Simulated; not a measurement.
# TmTi3, PBE: a self-consistent calculation at fixed positions

Program: an electronic-structure code (development build), plane waves with its own PAW datasets. The cell is a known structure type with other elements put in, at an estimated volume. It was generated, and needn't be a real material.

## Input

Lengths are in Å, energies in eV and positions fractional. Keys for the starting density, mixing and convergence are left out.

```yaml
crystal:
  lattice:
    - [4.09422551, 0.0, 0.0]
    - [0.0, 4.09422551, 0.0]
    - [0.0, 0.0, 4.09422551]
  atoms:
    - { symbol: Tm, position: [0.0, 0.0, 0.0], spin: 2, spin_axis: [-0.10882, -0.95339, -0.28144] }
    - { symbol: Ti, position: [0.0, 0.5, 0.5], spin: 1, spin_axis: [-0.09492, -0.86442, -0.49373] }
    - { symbol: Ti, position: [0.5, 0.0, 0.5], spin: 1, spin_axis: [0.11138, -0.18427, 0.97654] }
    - { symbol: Ti, position: [0.5, 0.5, 0.0], spin: 1, spin_axis: [-0.84077, -0.53891, 0.05175] }
kpoints:
  mp_grid: { grid: [5, 5, 5], shift: [0.5, 0.5, 0.5] }
magnetization:
  noncollinear: true
  spin_orbit: false
scf:
  occupations: { method: fermi_dirac, width: 0.0309 }
hamiltonian:
  pseudopotentials: { kind: paw }
  xc: pbe
basis:
  ecutwfc: 420
```

## Result

- Free energy: -20409.1190 eV per cell, -5102.2797 eV per atom (its zero depends on the PAW datasets)
- Energy extrapolated to zero smearing: -20409.1031 eV per cell
- Valence electrons: 59
- k-points at the start of the run: 27
- Spin: spinor wavefunctions
- Total spin moment of the cell: about (-0.2, -0.7, 0.1) μB

Electrons near each atom are the smooth valence density's integral over a sphere (radii in Å: Tm 1.40, Ti 1.40). The spheres may overlap, only waves up to 11 Å⁻¹ are summed, and the values aren't ionic charges. The spin moments are the program's own, under a smooth weight round each atom that overlaps its neighbours', so an atom can show some of a neighbour's spin and they needn't add up to the total.

| Atom | Electrons | Spin moment (x, y, z), μB |
|---|---|---|
| Tm 1 | 21.36 | -0.38, -1.16, 0.13 |
| Ti 2 | 11.05 | 0.04, 0.10, -0.01 |
| Ti 3 | 11.05 | 0.04, 0.10, -0.01 |
| Ti 4 | 11.05 | 0.04, 0.10, -0.01 |

Long-wave Fourier components of the smooth valence density, as its integral over the cell times exp(-iG·r), in electrons:

| h k l | d, Å | Re | Im |
|---|---|---|---|
| 0 0 1 | 4.094 | 9.35 | 0.00 |
| 0 1 0 | 4.094 | 9.35 | 0.00 |
| 1 0 0 | 4.094 | 9.35 | 0.00 |
| 0 1 1 | 2.895 | 8.34 | 0.00 |
| 0 1 -1 | 2.895 | 8.34 | 0.00 |
| 1 0 1 | 2.895 | 8.34 | 0.00 |
| 1 0 -1 | 2.895 | 8.34 | 0.00 |
| 1 1 0 | 2.895 | 8.34 | 0.00 |
| 1 -1 0 | 2.895 | 8.34 | 0.00 |
| 1 1 1 | 2.364 | 30.8 | 0.00 |
| 1 1 -1 | 2.364 | 30.8 | 0.00 |
| 1 -1 1 | 2.364 | 30.8 | 0.00 |
| 1 -1 -1 | 2.364 | 30.8 | 0.00 |
| 0 0 2 | 2.047 | 26.7 | 0.00 |

This state isn't known to be the ground state. An open f shell has many self-consistent states, and a run often ends in a higher one.
